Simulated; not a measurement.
# Sc4Ge4Mg2, PBE: a self-consistent calculation at fixed positions

Program: an electronic-structure code (development build), plane waves with its own PAW datasets. The cell is a known structure type with other elements put in, then strained and with its atoms displaced. It was generated, and needn't be a real material.

## Input

Lengths are in Å, energies in eV and positions fractional. Keys for the starting density, mixing and convergence are left out.

```yaml
crystal:
  lattice:
    - [7.079984, -0.060258, 0.071151]
    - [-0.060258, 7.060676, 0.155419]
    - [0.038933, 0.085043, 3.870611]
  atoms:
    - { symbol: Sc, position: [0.180281, 0.670886, 0.505351] }
    - { symbol: Sc, position: [0.33037, 0.166264, 0.460195] }
    - { symbol: Sc, position: [0.806043, 0.323694, 0.534759] }
    - { symbol: Sc, position: [0.655903, 0.849548, 0.567098] }
    - { symbol: Ge, position: [0.391572, 0.88439, 0.9533] }
    - { symbol: Ge, position: [0.095061, 0.395319, 0.077826] }
    - { symbol: Ge, position: [0.597974, 0.118507, 0.021028] }
    - { symbol: Ge, position: [0.879784, 0.63296, 0.97933] }
    - { symbol: Mg, position: [0.004033, 0.977208, 0.021972] }
    - { symbol: Mg, position: [0.50422, 0.497297, 0.991917] }
kpoints:
  mp_grid: { grid: [3, 3, 5], shift: [0.0, 0.0, 0.5] }
magnetization:
  spin_polarized: false
scf:
  occupations: { method: fermi_dirac }
  lower_state_search: "off"
hamiltonian:
  pseudopotentials: { kind: paw }
  xc: pbe
basis:
  ecutwfc: 420
```

## Result

- Free energy: -29575.6237 eV per cell, -2957.5624 eV per atom (its zero depends on the PAW datasets)
- Energy extrapolated to zero smearing: -29575.5660 eV per cell
- Valence electrons: 120
- k-points at the start of the run: 23
- Spin: not polarised

Electrons near each atom are the smooth valence density's integral over a sphere (radii in Å: Sc 1.40, Ge 1.40, Mg 1.40). The spheres may overlap, only waves up to 11 Å⁻¹ are summed, and the values aren't ionic charges.

| Atom | Electrons |
|---|---|
| Sc 1 | 9.56 |
| Sc 2 | 9.61 |
| Sc 3 | 9.56 |
| Sc 4 | 9.75 |
| Ge 5 | 13.46 |
| Ge 6 | 13.21 |
| Ge 7 | 13.44 |
| Ge 8 | 13.24 |
| Mg 9 | 9.01 |
| Mg 10 | 9.00 |

Long-wave Fourier components of the smooth valence density, as its integral over the cell times exp(-iG·r), in electrons:

| h k l | d, Å | Re | Im |
|---|---|---|---|
| 1 0 0 | 7.078 | -3.16 | 0.82 |
| 0 1 0 | 7.055 | 1.79 | 2.00 |
| 1 -1 0 | 5.042 | -20.4 | -3.16 |
| 1 1 0 | 4.953 | -17.7 | 1.85 |
| 0 0 1 | 3.867 | 28.3 | 0.49 |
| 2 0 0 | 3.539 | 8.97 | -1.17 |
| 0 2 0 | 3.527 | 4.67 | 2.41 |
| 0 1 1 | 3.456 | -9.64 | 6.15 |
| 1 0 1 | 3.424 | -5.82 | -3.72 |
| 1 0 -1 | 3.365 | 6.53 | 7.98 |
| 0 1 -1 | 3.330 | 9.32 | 0.38 |
| 2 -1 0 | 3.186 | 9.63 | 0.81 |
| 1 -2 0 | 3.180 | -4.92 | -3.48 |
| 2 1 0 | 3.141 | -6.31 | 0.80 |

This state isn't known to be the ground state.
